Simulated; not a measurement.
# LuKS2, r2SCAN: a self-consistent calculation at fixed positions

Program: an electronic-structure code (development build), plane waves with its own PAW datasets. The cell is strained, with displaced atoms. It was generated, and needn't be a real material.

## Input

Lengths are in Å, energies in eV and positions fractional. Keys for the starting density, mixing and convergence are left out.

```yaml
crystal:
  lattice:
    - [3.904983, 0.004467, -0.091454]
    - [-1.948623, 3.467138, 0.005007]
    - [-2.120036, 1.067421, 7.267237]
  atoms:
    - { symbol: Lu, position: [0.532561, 0.527613, 0.500744] }
    - { symbol: K, position: [0.954617, 0.971471, 0.978453] }
    - { symbol: S, position: [0.212841, 0.726535, 0.677706] }
    - { symbol: S, position: [0.746665, 0.235333, 0.299453] }
kpoints:
  mp_grid: { grid: [5, 5, 3], shift: [0.5, 0.5, 0.5] }
magnetization:
  spin_polarized: false
scf:
  occupations: { method: fermi_dirac }
  lower_state_search: "off"
hamiltonian:
  pseudopotentials: { kind: paw }
  xc: r2scan
basis:
  ecutwfc: 500
```

## Result

- Free energy: -18105.9647 eV per cell, -4526.4912 eV per atom (its zero depends on the PAW datasets)
- Energy extrapolated to zero smearing: -18105.9647 eV per cell
- Valence electrons: 46
- k-points at the start of the run: 38
- Spin: not polarised

Electrons near each atom are the smooth valence density's integral over a sphere (radii in Å: Lu 1.40, K 1.40, S 1.32). The spheres may overlap, only waves up to 11 Å⁻¹ are summed, and the values aren't ionic charges.

| Atom | Electrons |
|---|---|
| Lu 1 | 22.95 |
| K 2 | 7.86 |
| S 3 | 5.56 |
| S 4 | 5.43 |

Long-wave Fourier components of the smooth valence density, as its integral over the cell times exp(-iG·r), in electrons:

| h k l | d, Å | Re | Im |
|---|---|---|---|
| 0 0 1 | 7.228 | -19.2 | 0.83 |
| 0 0 2 | 3.614 | 19.4 | 0.65 |
| 0 1 0 | 3.438 | -12.8 | 4.19 |
| 1 -1 -1 | 3.373 | -10.7 | 0.20 |
| 1 0 0 | 3.335 | -11.8 | 5.33 |
| 1 0 -1 | 3.296 | 17.0 | -3.14 |
| 0 1 1 | 3.281 | 17.3 | -2.63 |
| 1 -1 0 | 3.216 | 17.1 | -0.03 |
| 0 1 -1 | 2.954 | 26.8 | -2.39 |
| 1 -1 -2 | 2.918 | 25.7 | -1.73 |
| 1 0 1 | 2.817 | 24.7 | -0.64 |
| 1 0 -2 | 2.748 | -8.57 | 3.23 |
| 0 1 2 | 2.678 | -8.73 | 5.70 |
| 1 -1 1 | 2.638 | -9.69 | 1.76 |

This state isn't known to be the ground state.
